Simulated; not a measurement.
# Rb2Cu6S4, a composed functional: a self-consistent calculation at fixed positions

Program: an electronic-structure code (development build), plane waves with its own PAW datasets. The cell is strained, with displaced atoms. It was generated, and needn't be a real material.

## Input

Lengths are in Å, energies in eV and positions fractional. Keys for the starting density, mixing and convergence are left out.

```yaml
crystal:
  lattice:
    - [0.071809, 3.811428, -0.012818]
    - [7.646822, -1.77076, -0.08444]
    - [3.377292, 0.082839, -7.94418]
  atoms:
    - { symbol: Rb, position: [0.111491, 0.273618, 0.941686] }
    - { symbol: Rb, position: [0.86669, 0.71121, 0.052708] }
    - { symbol: Cu, position: [0.642213, 0.210958, 0.343825] }
    - { symbol: Cu, position: [0.413445, 0.836842, 0.620585] }
    - { symbol: Cu, position: [0.658246, 0.371476, 0.580179] }
    - { symbol: Cu, position: [0.3122, 0.634711, 0.424875] }
    - { symbol: Cu, position: [0.079658, 0.127321, 0.591016] }
    - { symbol: Cu, position: [0.933456, 0.890927, 0.396902] }
    - { symbol: S, position: [0.484846, 0.936418, 0.233268] }
    - { symbol: S, position: [0.528885, 0.0495, 0.745174] }
    - { symbol: S, position: [0.151501, 0.384976, 0.312096] }
    - { symbol: S, position: [0.814225, 0.632927, 0.672404] }
kpoints:
  mp_grid: { grid: [5, 3, 3], shift: [0.0, 0.5, 0.0] }
magnetization:
  spin_polarized: false
scf:
  occupations: { method: fermi_dirac }
  lower_state_search: "off"
hamiltonian:
  pseudopotentials: { kind: paw }
  xc:
    exchange: { pbe: { weight: 1.0, kappa: 0.884, mu: 0.2739 } }
    correlation: lyp
basis:
  ecutwfc: 420
```

## Result

- Free energy: -50154.1183 eV per cell, -4179.5099 eV per atom (its zero depends on the PAW datasets)
- Energy extrapolated to zero smearing: -50154.1138 eV per cell
- Valence electrons: 156
- k-points at the start of the run: 23
- Spin: not polarised

Electrons near each atom are the smooth valence density's integral over a sphere (radii in Å: Rb 1.40, Cu 1.40, S 1.32). The spheres may overlap, only waves up to 11 Å⁻¹ are summed, and the values aren't ionic charges.

| Atom | Electrons |
|---|---|
| Rb 1 | 7.47 |
| Rb 2 | 7.50 |
| Cu 3 | 18.69 |
| Cu 4 | 18.67 |
| Cu 5 | 18.52 |
| Cu 6 | 18.54 |
| Cu 7 | 18.77 |
| Cu 8 | 18.75 |
| S 9 | 5.50 |
| S 10 | 5.55 |
| S 11 | 5.55 |
| S 12 | 5.40 |

Long-wave Fourier components of the smooth valence density, as its integral over the cell times exp(-iG·r), in electrons:

| h k l | d, Å | Re | Im |
|---|---|---|---|
| 0 0 1 | 7.904 | -74.7 | -3.19 |
| 0 1 0 | 7.032 | 15.3 | -2.38 |
| 0 1 1 | 6.777 | -5.32 | 0.88 |
| 0 1 -1 | 4.442 | -10.7 | -1.75 |
| 0 1 2 | 4.251 | -10.8 | 2.96 |
| 0 0 2 | 3.952 | 19.7 | -2.17 |
| 0 2 1 | 3.835 | 1.53 | -0.87 |
| 1 0 0 | 3.706 | -5.87 | 2.81 |
| 1 -1 0 | 3.649 | -7.97 | 1.04 |
| 0 2 0 | 3.516 | -24.7 | 5.85 |
| 1 0 1 | 3.510 | 16.8 | -2.20 |
| 1 -1 -1 | 3.444 | 3.90 | -4.48 |
| 0 2 2 | 3.389 | 2.65 | -4.67 |
| 1 0 -1 | 3.220 | 2.56 | 5.55 |

This state isn't known to be the ground state.
